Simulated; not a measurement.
# As2Y, a composed functional: a self-consistent calculation at fixed positions

Program: an electronic-structure code (development build), plane waves with its own PAW datasets. The cell is a known structure type with other elements put in, at an estimated volume. It was generated, and needn't be a real material.

## Input

Lengths are in Å, energies in eV and positions fractional. Keys for the starting density, mixing and convergence are left out.

```yaml
crystal:
  lattice:
    - [4.060227, 0.0, 0.0]
    - [-2.030114, 3.516263, 0.0]
    - [0.0, 0.0, 4.367659]
  atoms:
    - { symbol: As, position: [0.3333, 0.6667, 0.5] }
    - { symbol: As, position: [0.6666, 0.3333, 0.5] }
    - { symbol: "Y", position: [0.0, 0.0, 0.0] }
kpoints:
  mp_grid: { grid: [5, 5, 4], shift: [0.0, 0.0, 0.5] }
magnetization:
  spin_polarized: false
scf:
  occupations: { method: gaussian, width: 0.0338 }
  lower_state_search: "off"
hamiltonian:
  pseudopotentials: { kind: paw }
  xc: { exchange: r2scan, correlation: pbesol }
basis:
  ecutwfc: 500
```

## Result

- Free energy: -13607.4815 eV per cell, -4535.8272 eV per atom (its zero depends on the PAW datasets)
- Energy extrapolated to zero smearing: -13607.4804 eV per cell
- Valence electrons: 41
- k-points at the start of the run: 18
- Spin: not polarised

Electrons near each atom are the smooth valence density's integral over a sphere (radii in Å: As 1.40, Y 1.40). The spheres may overlap, only waves up to 11 Å⁻¹ are summed, and the values aren't ionic charges.

| Atom | Electrons |
|---|---|
| As 1 | 14.56 |
| As 2 | 14.56 |
| Y 3 | 8.80 |

Long-wave Fourier components of the smooth valence density, as its integral over the cell times exp(-iG·r), in electrons:

| h k l | d, Å | Re | Im |
|---|---|---|---|
| 0 0 1 | 4.368 | -17.1 | 0.00 |
| 0 1 0 | 3.516 | -4.98 | 0.00 |
| 1 0 0 | 3.516 | -4.99 | 0.00 |
| 1 -1 0 | 3.516 | -4.99 | 0.00 |
| 0 1 1 | 2.739 | 14.1 | 0.00 |
| 0 1 -1 | 2.739 | 14.1 | 0.00 |
| 1 -1 1 | 2.739 | 14.1 | 0.00 |
| 1 -1 -1 | 2.739 | 14.1 | 0.00 |
| 1 0 1 | 2.739 | 14.1 | 0.00 |
| 1 0 -1 | 2.739 | 14.1 | 0.00 |
| 0 0 2 | 2.184 | 18.7 | 0.00 |
| 1 -2 0 | 2.030 | 17.6 | 0.00 |
| 1 1 0 | 2.030 | 17.6 | 0.00 |
| 2 -1 0 | 2.030 | 17.6 | 0.01 |

This state isn't known to be the ground state.
